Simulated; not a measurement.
# Cs2KF6V, r2SCAN: a self-consistent calculation at fixed positions

Program: an electronic-structure code (development build), plane waves with its own PAW datasets. The cell is a known structure type with other elements put in, at an estimated volume. It was generated, and needn't be a real material.

## Input

Lengths are in Å, energies in eV and positions fractional. Keys for the starting density, mixing and convergence are left out.

```yaml
crystal:
  lattice:
    - [0.0, 4.424249, 4.424249]
    - [4.424249, 0.0, 4.424249]
    - [4.424249, 4.424249, 0.0]
  atoms:
    - { symbol: Cs, position: [0.25, 0.25, 0.25] }
    - { symbol: Cs, position: [0.75, 0.75, 0.75] }
    - { symbol: K, position: [0.5, 0.5, 0.5] }
    - { symbol: F, position: [0.78, 0.22, 0.22] }
    - { symbol: F, position: [0.22, 0.78, 0.22] }
    - { symbol: F, position: [0.22, 0.78, 0.78] }
    - { symbol: F, position: [0.78, 0.22, 0.78] }
    - { symbol: F, position: [0.22, 0.22, 0.78] }
    - { symbol: F, position: [0.78, 0.78, 0.22] }
    - { symbol: V, position: [0.0, 0.0, 0.0] }
kpoints:
  mp_grid: { grid: [4, 4, 4], shift: [0.0, 0.0, 0.0] }
magnetization:
  spin_polarized: false
scf:
  occupations: { method: cold, width: 0.0163 }
  lower_state_search: "off"
hamiltonian:
  pseudopotentials: { kind: paw }
  xc: r2scan
basis:
  ecutwfc: 500
```

## Result

- Free energy: -20702.8911 eV per cell, -2070.2891 eV per atom (its zero depends on the PAW datasets)
- Energy extrapolated to zero smearing: -20702.8907 eV per cell
- Valence electrons: 82
- k-points at the start of the run: 8
- Spin: not polarised

Electrons near each atom are the smooth valence density's integral over a sphere (radii in Å: Cs 1.40, K 1.40, F 0.96, V 1.40). The spheres may overlap, only waves up to 11 Å⁻¹ are summed, and the values aren't ionic charges.

| Atom | Electrons |
|---|---|
| Cs 1 | 6.70 |
| Cs 2 | 6.70 |
| K 3 | 7.95 |
| F 4 | 6.75 |
| F 5 | 6.75 |
| F 6 | 6.75 |
| F 7 | 6.75 |
| F 8 | 6.75 |
| F 9 | 6.75 |
| V 10 | 12.92 |

Long-wave Fourier components of the smooth valence density, as its integral over the cell times exp(-iG·r), in electrons:

| h k l | d, Å | Re | Im |
|---|---|---|---|
| 0 0 1 | 5.109 | 10.9 | 0.00 |
| 0 1 0 | 5.109 | 10.9 | 0.00 |
| 1 0 0 | 5.109 | 10.9 | 0.00 |
| 1 1 1 | 5.109 | 10.9 | 0.00 |
| 0 1 1 | 4.424 | 19.9 | 0.00 |
| 1 0 1 | 4.424 | 19.9 | 0.00 |
| 1 1 0 | 4.424 | 19.9 | 0.00 |
| 0 1 -1 | 3.128 | 10.4 | 0.00 |
| 1 0 -1 | 3.128 | 10.4 | 0.00 |
| 1 1 2 | 3.128 | 10.4 | 0.00 |
| 1 2 1 | 3.128 | 10.4 | 0.00 |
| 1 -1 0 | 3.128 | 10.4 | 0.00 |
| 2 1 1 | 3.128 | 10.4 | 0.00 |
| 0 1 2 | 2.668 | 1.35 | 0.00 |

This state isn't known to be the ground state.
